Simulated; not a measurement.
# As2Cu4, PBE: a self-consistent calculation at fixed positions

Program: an electronic-structure code (development build), plane waves with its own PAW datasets. The cell matches entry 1527863 of the Crystallography Open Database, at 0.987 times its volume per atom.

## Input

Lengths are in Å, energies in eV and positions fractional. Keys for the starting density, mixing and convergence are left out.

```yaml
crystal:
  lattice:
    - [3.771543, 0.0, 0.0]
    - [0.0, 3.771543, 0.0]
    - [0.0, 0.0, 5.916185]
  atoms:
    - { symbol: As, position: [0.0, 0.5, 0.709] }
    - { symbol: As, position: [0.5, 0.0, 0.291] }
    - { symbol: Cu, position: [0.0, 0.0, 0.0] }
    - { symbol: Cu, position: [0.5, 0.5, 0.0] }
    - { symbol: Cu, position: [0.0, 0.5, 0.303] }
    - { symbol: Cu, position: [0.5, 0.0, 0.697] }
kpoints:
  mp_grid: { grid: [5, 5, 3], shift: [0.0, 0.0, 0.0] }
magnetization:
  spin_polarized: false
scf:
  occupations: { method: fermi_dirac }
  lower_state_search: "off"
hamiltonian:
  pseudopotentials: { kind: paw }
  xc: pbe
basis:
  ecutwfc: 420
```

## Result

- Free energy: -36212.8839 eV per cell, -6035.4807 eV per atom (its zero depends on the PAW datasets)
- Energy extrapolated to zero smearing: -36212.8524 eV per cell
- Valence electrons: 106
- k-points at the start of the run: 12
- Spin: not polarised

Electrons near each atom are the smooth valence density's integral over a sphere (radii in Å: As 1.40, Cu 1.40). The spheres may overlap, only waves up to 11 Å⁻¹ are summed, and the values aren't ionic charges.

| Atom | Electrons |
|---|---|
| As 1 | 14.16 |
| As 2 | 14.16 |
| Cu 3 | 18.79 |
| Cu 4 | 18.79 |
| Cu 5 | 18.59 |
| Cu 6 | 18.59 |

Long-wave Fourier components of the smooth valence density, as its integral over the cell times exp(-iG·r), in electrons:

| h k l | d, Å | Re | Im |
|---|---|---|---|
| 0 0 1 | 5.916 | 16.9 | 0.00 |
| 0 1 1 | 3.180 | 0.00 | 8.10 |
| 0 1 -1 | 3.180 | 0.00 | -8.10 |
| 1 0 1 | 3.180 | 0.00 | -8.10 |
| 1 0 -1 | 3.180 | 0.00 | 8.10 |
| 0 0 2 | 2.958 | -11.1 | 0.00 |
| 1 1 0 | 2.667 | -18.4 | 0.00 |
| 1 -1 0 | 2.667 | -18.4 | 0.00 |
| 1 1 1 | 2.431 | 38.9 | 0.00 |
| 1 1 -1 | 2.431 | 38.9 | 0.00 |
| 1 -1 1 | 2.431 | 38.9 | 0.00 |
| 1 -1 -1 | 2.431 | 38.9 | 0.00 |
| 0 1 2 | 2.328 | 0.00 | -7.53 |
| 0 1 -2 | 2.328 | 0.00 | 7.53 |

This state isn't known to be the ground state.
